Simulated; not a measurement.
# As4Re4La2, r2SCAN0: a self-consistent calculation at fixed positions

Program: an electronic-structure code (development build), plane waves with its own PAW datasets. The cell is a known structure type with other elements put in, then strained and with its atoms displaced. It was generated, and needn't be a real material.

## Input

Lengths are in Å, energies in eV and positions fractional. Keys for the starting density, mixing and convergence are left out.

```yaml
crystal:
  lattice:
    - [-0.032525, 4.369697, 0.002028]
    - [4.357581, -0.033237, -0.004615]
    - [2.173988, 2.163083, -11.210524]
  atoms:
    - { symbol: As, position: [0.602879, 0.36611, 0.285088] }
    - { symbol: As, position: [0.441294, 0.655184, 0.71391] }
    - { symbol: Re, position: [0.965436, 0.766761, 0.558941] }
    - { symbol: Re, position: [0.053816, 0.337451, 0.414496] }
    - { symbol: Re, position: [0.412946, 0.1937, 0.581282] }
    - { symbol: Re, position: [0.548791, 0.784594, 0.411056] }
    - { symbol: La, position: [0.163693, 0.004383, 0.155354] }
    - { symbol: La, position: [0.909783, 0.007507, 0.805616] }
    - { symbol: As, position: [0.759291, 0.499922, 0.060899] }
    - { symbol: As, position: [0.197639, 0.546184, 0.964957] }
kpoints:
  mp_grid: { grid: [3, 3, 1], shift: [0, 0, 0] }
magnetization:
  spin_polarized: false
scf:
  occupations: { method: fermi_dirac }
hamiltonian:
  pseudopotentials: { kind: paw }
  xc: r2scan0
basis:
  ecutwfc: 500
```

## Result

The hybrid ran on the mesh above. Its free energy and density were then corrected to a 4×4×2 mesh, by adding the change that an r2SCAN run showed between the two meshes.

- Free energy: -75491.8711 eV per cell, -7549.1871 eV per atom (its zero depends on the PAW datasets)
- Valence electrons: 142
- k-points at the start of the run: 5
- Spin: not polarised

Electrons near each atom are the smooth valence density's integral over a sphere (radii in Å: As 1.40, Re 1.40, La 1.40). The spheres may overlap, only waves up to 11 Å⁻¹ are summed, and the values aren't ionic charges.

| Atom | Electrons |
|---|---|
| As 1 | 14.39 |
| As 2 | 14.28 |
| Re 3 | 13.54 |
| Re 4 | 13.54 |
| Re 5 | 13.55 |
| Re 6 | 13.56 |
| La 7 | 8.16 |
| La 8 | 8.21 |
| As 9 | 14.68 |
| As 10 | 14.67 |

Long-wave Fourier components of the smooth valence density, as its integral over the cell times exp(-iG·r), in electrons:

| h k l | d, Å | Re | Im |
|---|---|---|---|
| 0 0 1 | 11.209 | -20.0 | -3.87 |
| 0 0 2 | 5.605 | 15.9 | -2.80 |
| 1 0 0 | 4.289 | -6.44 | -2.28 |
| 1 0 1 | 4.288 | 23.6 | 1.51 |
| 0 1 1 | 4.279 | -32.3 | 8.62 |
| 0 1 0 | 4.276 | -24.2 | 6.02 |
| 1 0 -1 | 3.773 | -2.48 | -0.05 |
| 1 0 2 | 3.770 | 19.0 | -3.32 |
| 0 1 2 | 3.768 | -7.24 | -0.16 |
| 0 1 -1 | 3.761 | 1.55 | -6.64 |
| 0 0 3 | 3.736 | 14.6 | -8.21 |
| 1 0 -2 | 3.131 | 18.7 | -7.65 |
| 0 1 3 | 3.128 | -15.9 | 6.22 |
| 1 0 3 | 3.128 | -6.79 | -0.51 |

This state isn't known to be the ground state.
